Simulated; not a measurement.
# Ni2In8Ge2, PBE: a self-consistent calculation at fixed positions

Program: an electronic-structure code (development build), plane waves with its own PAW datasets. The cell is a known structure type with other elements put in, then strained and with its atoms displaced. It was generated, and needn't be a real material.

## Input

Lengths are in Å, energies in eV and positions fractional. Keys for the starting density, mixing and convergence are left out.

```yaml
crystal:
  lattice:
    - [4.275493, -0.039032, 0.011453]
    - [2.211132, -8.249985, 0.086247]
    - [-0.018982, 0.070979, -7.183759]
  atoms:
    - { symbol: Ni, position: [0.775878, 0.449983, 0.753692] }
    - { symbol: Ni, position: [0.214145, 0.552163, 0.248873] }
    - { symbol: In, position: [0.906239, 0.15126, 0.753] }
    - { symbol: In, position: [0.068235, 0.856145, 0.251558] }
    - { symbol: In, position: [0.504518, 0.988999, 0.997355] }
    - { symbol: In, position: [0.499457, 0.999404, 0.4955] }
    - { symbol: Ge, position: [0.115571, 0.764051, 0.760689] }
    - { symbol: Ge, position: [0.872762, 0.233165, 0.248917] }
    - { symbol: In, position: [0.310823, 0.366257, 0.953742] }
    - { symbol: In, position: [0.693676, 0.629442, 0.453098] }
    - { symbol: In, position: [0.685695, 0.627974, 0.035611] }
    - { symbol: In, position: [0.322548, 0.364013, 0.544574] }
kpoints:
  mp_grid: { grid: [5, 3, 3], shift: [0.0, 0.5, 0.0] }
magnetization:
  spin_polarized: false
scf:
  occupations: { method: fermi_dirac }
  lower_state_search: "off"
hamiltonian:
  pseudopotentials: { kind: paw }
  xc: pbe
basis:
  ecutwfc: 420
```

## Result

- Free energy: -65050.4194 eV per cell, -5420.8683 eV per atom (its zero depends on the PAW datasets)
- Energy extrapolated to zero smearing: -65050.3368 eV per cell
- Valence electrons: 168
- k-points at the start of the run: 23
- Spin: not polarised

Electrons near each atom are the smooth valence density's integral over a sphere (radii in Å: Ni 1.38, In 1.40, Ge 1.40). The spheres may overlap, only waves up to 11 Å⁻¹ are summed, and the values aren't ionic charges.

| Atom | Electrons |
|---|---|
| Ni 1 | 17.79 |
| Ni 2 | 17.72 |
| In 3 | 11.57 |
| In 4 | 11.57 |
| In 5 | 11.46 |
| In 6 | 11.47 |
| Ge 7 | 12.51 |
| Ge 8 | 12.50 |
| In 9 | 11.60 |
| In 10 | 11.55 |
| In 11 | 11.61 |
| In 12 | 11.56 |

Long-wave Fourier components of the smooth valence density, as its integral over the cell times exp(-iG·r), in electrons:

| h k l | d, Å | Re | Im |
|---|---|---|---|
| 0 1 0 | 8.228 | -24.4 | 0.16 |
| 0 0 1 | 7.183 | 1.75 | 0.42 |
| 0 1 -1 | 5.464 | -12.4 | 2.31 |
| 0 1 1 | 5.359 | 11.0 | 0.28 |
| 1 1 0 | 4.156 | 3.41 | 1.41 |
| 1 0 0 | 4.120 | 4.96 | 2.64 |
| 0 2 0 | 4.114 | 13.1 | 0.78 |
| 1 1 -1 | 3.613 | -13.5 | -1.20 |
| 0 2 -1 | 3.600 | 14.3 | 2.06 |
| 0 0 2 | 3.591 | -20.8 | 4.25 |
| 1 1 1 | 3.582 | 14.8 | -0.35 |
| 1 0 1 | 3.574 | -13.4 | -1.33 |
| 1 0 -1 | 3.574 | 15.0 | 1.32 |
| 0 2 1 | 3.540 | -14.5 | -0.09 |

This state isn't known to be the ground state.
